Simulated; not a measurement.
# Se8N4Ge2, a composed functional: a self-consistent calculation at fixed positions

Program: an electronic-structure code (development build), plane waves with its own PAW datasets. The cell is a known structure type with other elements put in, at an estimated volume. It was generated, and needn't be a real material.

## Input

Lengths are in Å, energies in eV and positions fractional. Keys for the starting density, mixing and convergence are left out.

```yaml
crystal:
  lattice:
    - [-9.437593, 0.0, 0.0]
    - [0.0, -4.837638, 3.400525]
    - [0.0, 4.837638, 3.400525]
  atoms:
    - { symbol: Se, position: [0.4381, 0.1397, 0.5761] }
    - { symbol: Se, position: [0.5619, 0.5761, 0.1397] }
    - { symbol: Se, position: [0.0619, 0.1397, 0.5761] }
    - { symbol: Se, position: [0.9381, 0.5761, 0.1397] }
    - { symbol: "N", position: [0.75, 0.3625, 0.7417] }
    - { symbol: "N", position: [0.25, 0.7417, 0.3625] }
    - { symbol: Se, position: [0.75, 0.8363, 0.6957] }
    - { symbol: Se, position: [0.25, 0.6957, 0.8363] }
    - { symbol: Ge, position: [0.75, 0.7632, 0.3122] }
    - { symbol: Ge, position: [0.25, 0.3122, 0.7632] }
    - { symbol: Se, position: [0.75, 0.1121, 0.2645] }
    - { symbol: Se, position: [0.25, 0.2645, 0.1121] }
    - { symbol: "N", position: [0.0, 0.0, 0.0] }
    - { symbol: "N", position: [0.5, 0.0, 0.0] }
kpoints:
  mp_grid: { grid: [2, 3, 3], shift: [0.0, 0.5, 0.5] }
magnetization:
  spin_polarized: false
scf:
  occupations: { method: fermi_dirac, width: 0.021 }
  lower_state_search: "off"
hamiltonian:
  pseudopotentials: { kind: paw }
  xc: { exchange: rpbe, correlation: none }
basis:
  ecutwfc: 420
```

## Result

- Free energy: -53445.5951 eV per cell, -3817.5425 eV per atom (its zero depends on the PAW datasets)
- Energy extrapolated to zero smearing: -53445.5814 eV per cell
- Valence electrons: 176
- k-points at the start of the run: 8
- Spin: not polarised

Electrons near each atom are the smooth valence density's integral over a sphere (radii in Å: Se 1.40, N 1.02, Ge 1.40). The spheres may overlap, only waves up to 11 Å⁻¹ are summed, and the values aren't ionic charges.

| Atom | Electrons |
|---|---|
| Se 1 | 14.94 |
| Se 2 | 14.94 |
| Se 3 | 14.94 |
| Se 4 | 14.94 |
| N 5 | 4.13 |
| N 6 | 4.13 |
| Se 7 | 14.93 |
| Se 8 | 14.93 |
| Ge 9 | 14.07 |
| Ge 10 | 14.07 |
| Se 11 | 14.90 |
| Se 12 | 14.90 |
| N 13 | 4.13 |
| N 14 | 4.13 |

Long-wave Fourier components of the smooth valence density, as its integral over the cell times exp(-iG·r), in electrons:

| h k l | d, Å | Re | Im |
|---|---|---|---|
| 0 0 1 | 5.564 | 7.04 | -4.45 |
| 0 1 0 | 5.564 | 7.04 | -4.45 |
| 0 1 -1 | 4.838 | -37.1 | 0.00 |
| 1 0 1 | 4.793 | 31.0 | -10.2 |
| 1 0 -1 | 4.793 | -31.0 | -10.2 |
| 1 1 0 | 4.793 | -31.0 | 10.2 |
| 1 -1 0 | 4.793 | 31.0 | 10.2 |
| 2 0 0 | 4.719 | -38.5 | 0.00 |
| 1 1 -1 | 4.305 | 7.81 | 0.00 |
| 1 -1 1 | 4.305 | -7.81 | 0.00 |
| 2 0 1 | 3.599 | -1.31 | -8.81 |
| 2 0 -1 | 3.599 | -1.31 | 8.81 |
| 2 1 0 | 3.599 | -1.31 | -8.81 |
| 2 -1 0 | 3.599 | -1.31 | 8.81 |

This state isn't known to be the ground state.
